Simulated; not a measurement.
# HfNi, PBE: a self-consistent calculation at fixed positions

Program: an electronic-structure code (development build), plane waves with its own PAW datasets. The cell is a known structure type with other elements put in, then strained and with its atoms displaced. It was generated, and needn't be a real material.

## Input

Lengths are in Å, energies in eV and positions fractional. Keys for the starting density, mixing and convergence are left out.

```yaml
crystal:
  lattice:
    - [3.088812, -0.029884, 0.014221]
    - [-0.029884, 3.217457, -0.07489]
    - [0.014221, -0.07489, 3.039419]
  atoms:
    - { symbol: Hf, position: [0.509954, 0.476183, 0.547695] }
    - { symbol: Ni, position: [0.973778, 0.011415, 0.91887] }
kpoints:
  mp_grid: { grid: [6, 6, 6], shift: [0.0, 0.5, 0.0] }
magnetization:
  spin_polarized: false
scf:
  occupations: { method: fermi_dirac }
  lower_state_search: "off"
hamiltonian:
  pseudopotentials: { kind: paw }
  xc: pbe
basis:
  ecutwfc: 420
```

## Result

- Free energy: -21561.4433 eV per cell, -10780.7216 eV per atom (its zero depends on the PAW datasets)
- Energy extrapolated to zero smearing: -21561.4106 eV per cell
- Valence electrons: 44
- k-points at the start of the run: 108
- Spin: not polarised

Electrons near each atom are the smooth valence density's integral over a sphere (radii in Å: Hf 1.40, Ni 1.38). The spheres may overlap, only waves up to 11 Å⁻¹ are summed, and the values aren't ionic charges.

| Atom | Electrons |
|---|---|
| Hf 1 | 24.28 |
| Ni 2 | 18.08 |

Long-wave Fourier components of the smooth valence density, as its integral over the cell times exp(-iG·r), in electrons:

| h k l | d, Å | Re | Im |
|---|---|---|---|
| 0 1 0 | 3.214 | -3.93 | -3.74 |
| 1 0 0 | 3.088 | -4.04 | 3.40 |
| 0 0 1 | 3.037 | -4.78 | 11.9 |
| 0 1 -1 | 2.262 | 22.0 | -0.33 |
| 1 -1 0 | 2.248 | 24.6 | -0.21 |
| 1 1 0 | 2.207 | 24.7 | 2.23 |
| 1 0 1 | 2.175 | 21.1 | 2.28 |
| 0 1 1 | 2.157 | 23.1 | 2.74 |
| 1 0 -1 | 2.156 | 23.2 | -0.66 |
| 1 -1 1 | 1.842 | -2.53 | 11.9 |
| 1 1 -1 | 1.808 | -1.26 | -7.86 |
| 1 -1 -1 | 1.774 | -1.42 | -3.42 |
| 1 1 1 | 1.763 | -2.48 | 7.40 |
| 0 2 0 | 1.607 | 16.8 | 1.40 |

This state isn't known to be the ground state.
